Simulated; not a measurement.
# Gd2S4Na2, r2SCAN +U: a self-consistent calculation at fixed positions

Program: an electronic-structure code (development build), plane waves with its own PAW datasets. The cell matches entry 1534534 of the Crystallography Open Database, at 1.038 times its volume per atom.

## Input

Lengths are in Å, energies in eV and positions fractional. Keys for the starting density, mixing and convergence are left out.

```yaml
crystal:
  lattice:
    - [2.03477598, 1.17478315, 6.73634891]
    - [-2.03477598, 1.17478315, 6.73634891]
    - [0.0, -4.69911236, 13.47269781]
  atoms:
    - { symbol: Gd, position: [0.0, 0.0, 0.0], spin: 7.0 }
    - { symbol: Gd, position: [0.0, 0.0, 0.5], spin: -7.0 }
    - { symbol: S, position: [0.259, 0.259, 0.1295] }
    - { symbol: S, position: [0.259, 0.259, 0.6295] }
    - { symbol: S, position: [0.741, 0.741, 0.3705] }
    - { symbol: S, position: [0.741, 0.741, 0.8705] }
    - { symbol: Na, position: [0.5, 0.5, 0.25] }
    - { symbol: Na, position: [0.5, 0.5, 0.75] }
kpoints:
  mp_grid: { grid: [5, 5, 3], shift: [0.5, 0.5, 0.0] }
magnetization:
  spin_polarized: true
scf:
  occupations: { method: fermi_dirac }
hamiltonian:
  pseudopotentials: { kind: paw }
  xc: r2scan
  hubbard:
    projectors: all-electron-ortho-atomic
    sites: [{ species: Gd, l: f, u_eff: 4.35 }]
basis:
  ecutwfc: 500
```

## Result

- Free energy: -25309.4207 eV per cell, -3163.6776 eV per atom (its zero depends on the PAW datasets)
- Energy extrapolated to zero smearing: -25309.4207 eV per cell
- Valence electrons: 78
- k-points at the start of the run: 24
- Spin: collinear
- Total spin moment of the cell: about 0.0 μB

Electrons near each atom are the smooth valence density's integral over a sphere (radii in Å: Gd 1.40, S 1.32, Na 1.40). The spheres may overlap, only waves up to 11 Å⁻¹ are summed, and the values aren't ionic charges. The spin moments are the program's own, from other spheres that don't overlap.

| Atom | Electrons | Spin moment, μB |
|---|---|---|
| Gd 1 | 15.60 | 7.01 |
| Gd 2 | 15.60 | -7.01 |
| S 3 | 5.41 | -0.01 |
| S 4 | 5.41 | 0.01 |
| S 5 | 5.41 | 0.01 |
| S 6 | 5.41 | -0.01 |
| Na 7 | 8.20 | 0.00 |
| Na 8 | 8.20 | 0.00 |

Long-wave Fourier components of the smooth valence density, as its integral over the cell times exp(-iG·r), in electrons:

| h k l | d, Å | Re | Im |
|---|---|---|---|
| 1 1 2 | 6.736 | 18.3 | 0.00 |
| 0 0 2 | 3.472 | 8.29 | 0.00 |
| 0 1 0 | 3.472 | 8.30 | 0.00 |
| 1 0 0 | 3.472 | 8.30 | 0.00 |
| 2 2 4 | 3.368 | 24.5 | 0.00 |
| 1 1 0 | 3.328 | 23.6 | 0.00 |
| 1 0 2 | 3.328 | 23.6 | 0.00 |
| 0 1 2 | 3.328 | 23.6 | 0.00 |
| 1 1 4 | 2.890 | 43.0 | 0.00 |
| 1 2 2 | 2.890 | 43.0 | 0.00 |
| 2 1 2 | 2.890 | 43.0 | 0.00 |
| 2 2 2 | 2.656 | 3.48 | 0.00 |
| 2 1 4 | 2.656 | 3.48 | 0.00 |
| 1 2 4 | 2.656 | 3.48 | 0.00 |

This state isn't known to be the ground state.
